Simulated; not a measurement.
# Sb2Rb2Mn2, PBE: a self-consistent calculation at fixed positions

Program: an electronic-structure code (development build), plane waves with its own PAW datasets. The cell is strained, with displaced atoms. It was generated, and needn't be a real material.

## Input

Lengths are in Å, energies in eV and positions fractional. Keys for the starting density, mixing and convergence are left out.

```yaml
crystal:
  lattice:
    - [4.767986, 0.03532, -0.123119]
    - [0.03532, 4.734292, -0.114461]
    - [-0.220189, -0.204703, 8.482992]
  atoms:
    - { symbol: Sb, position: [0.993618, 0.532372, 0.164115] }
    - { symbol: Sb, position: [0.411775, 0.007714, 0.831468] }
    - { symbol: Rb, position: [0.037608, 0.468784, 0.694951] }
    - { symbol: Rb, position: [0.46941, 0.015341, 0.346841] }
    - { symbol: Mn, position: [0.96288, 0.97456, 0.020161] }
    - { symbol: Mn, position: [0.455035, 0.4353, 0.022983] }
kpoints:
  mp_grid: { grid: [4, 4, 2], shift: [0.0, 0.0, 0.0] }
magnetization:
  spin_polarized: false
scf:
  occupations: { method: fermi_dirac }
  lower_state_search: "off"
hamiltonian:
  pseudopotentials: { kind: paw }
  xc: pbe
basis:
  ecutwfc: 420
```

## Result

- Free energy: -27298.5634 eV per cell, -4549.7606 eV per atom (its zero depends on the PAW datasets)
- Energy extrapolated to zero smearing: -27298.3642 eV per cell
- Valence electrons: 78
- k-points at the start of the run: 20
- Spin: not polarised

Electrons near each atom are the smooth valence density's integral over a sphere (radii in Å: Sb 1.40, Rb 1.40, Mn 1.40). The spheres may overlap, only waves up to 11 Å⁻¹ are summed, and the values aren't ionic charges.

| Atom | Electrons |
|---|---|
| Sb 1 | 13.26 |
| Sb 2 | 13.19 |
| Rb 3 | 7.52 |
| Rb 4 | 7.48 |
| Mn 5 | 14.22 |
| Mn 6 | 14.25 |

Long-wave Fourier components of the smooth valence density, as the integral over the cell of the density times exp(-iG·r), in electrons:

| h k l | d, Å | Re | Im |
|---|---|---|---|
| 0 0 1 | 8.467 | 35.1 | -2.69 |
| 1 0 0 | 4.763 | 1.87 | -9.13 |
| 0 1 0 | 4.730 | 1.23 | -3.01 |
| 1 0 -1 | 4.245 | -3.19 | 5.66 |
| 0 0 2 | 4.234 | 5.75 | -5.11 |
| 0 1 -1 | 4.216 | -3.23 | -10.5 |
| 1 0 1 | 4.063 | 8.21 | -9.82 |
| 0 1 1 | 4.048 | 1.85 | 7.79 |
| 1 1 0 | 3.378 | -8.93 | 7.96 |
| 1 -1 0 | 3.334 | -4.23 | -7.83 |
| 1 0 -2 | 3.248 | -6.38 | 24.9 |
| 0 1 -2 | 3.232 | 1.02 | -25.6 |
| 1 1 -1 | 3.217 | 7.28 | 12.0 |
| 1 -1 -1 | 3.105 | 16.7 | -2.05 |

This state isn't known to be the ground state. Spin polarisation was switched off, and a magnetic state may lie much lower.
